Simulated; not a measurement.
# Au2Si2, PBE: a self-consistent calculation at fixed positions

Program: an electronic-structure code (development build), plane waves with its own PAW datasets. The cell is a known structure type with other elements put in, then strained and with its atoms displaced. It was generated, and needn't be a real material.

## Input

Lengths are in Å, energies in eV and positions fractional. Keys for the starting density, mixing and convergence are left out.

```yaml
crystal:
  lattice:
    - [3.528979, -0.005346, -0.024893]
    - [1.771565, -4.657965, -0.021331]
    - [0.024583, -0.00663, -3.420289]
  atoms:
    - { symbol: Au, position: [0.149893, 0.71103, 0.752641] }
    - { symbol: Au, position: [0.858516, 0.310134, 0.217235] }
    - { symbol: Si, position: [0.380244, 0.133371, 0.72645] }
    - { symbol: Si, position: [0.555485, 0.86276, 0.263484] }
kpoints:
  mp_grid: { grid: [6, 4, 5], shift: [0.5, 0.5, 0.0] }
magnetization:
  spin_polarized: false
scf:
  occupations: { method: fermi_dirac }
  lower_state_search: "off"
hamiltonian:
  pseudopotentials: { kind: paw }
  xc: pbe
basis:
  ecutwfc: 420
```

## Result

- Free energy: -27567.0159 eV per cell, -6891.7540 eV per atom (its zero depends on the PAW datasets)
- Energy extrapolated to zero smearing: -27566.9939 eV per cell
- Valence electrons: 46
- k-points at the start of the run: 60
- Spin: not polarised

Electrons near each atom are the smooth valence density's integral over a sphere (radii in Å: Au 1.40, Si 1.40). The spheres may overlap, only waves up to 11 Å⁻¹ are summed, and the values aren't ionic charges.

| Atom | Electrons |
|---|---|
| Au 1 | 18.19 |
| Au 2 | 18.17 |
| Si 3 | 4.30 |
| Si 4 | 4.27 |

Long-wave Fourier components of the smooth valence density, as its integral over the cell times exp(-iG·r), in electrons:

| h k l | d, Å | Re | Im |
|---|---|---|---|
| 0 1 0 | 4.655 | -6.20 | 0.66 |
| 0 0 1 | 3.420 | 2.48 | 0.25 |
| 1 1 0 | 3.303 | 11.6 | -1.92 |
| 1 0 0 | 3.296 | 13.0 | -0.90 |
| 0 1 1 | 2.761 | -20.2 | -0.55 |
| 0 1 -1 | 2.751 | 18.1 | -3.15 |
| 1 1 1 | 2.393 | -14.0 | -0.02 |
| 1 0 1 | 2.388 | 16.1 | 1.18 |
| 1 0 -1 | 2.359 | -13.1 | 1.54 |
| 1 1 -1 | 2.359 | 15.9 | -2.94 |
| 1 2 0 | 2.334 | -17.3 | 2.67 |
| 0 2 0 | 2.328 | -14.2 | 1.92 |
| 1 -1 0 | 2.327 | -16.9 | -0.67 |
| 1 2 1 | 1.939 | -5.16 | 0.35 |

This state isn't known to be the ground state.
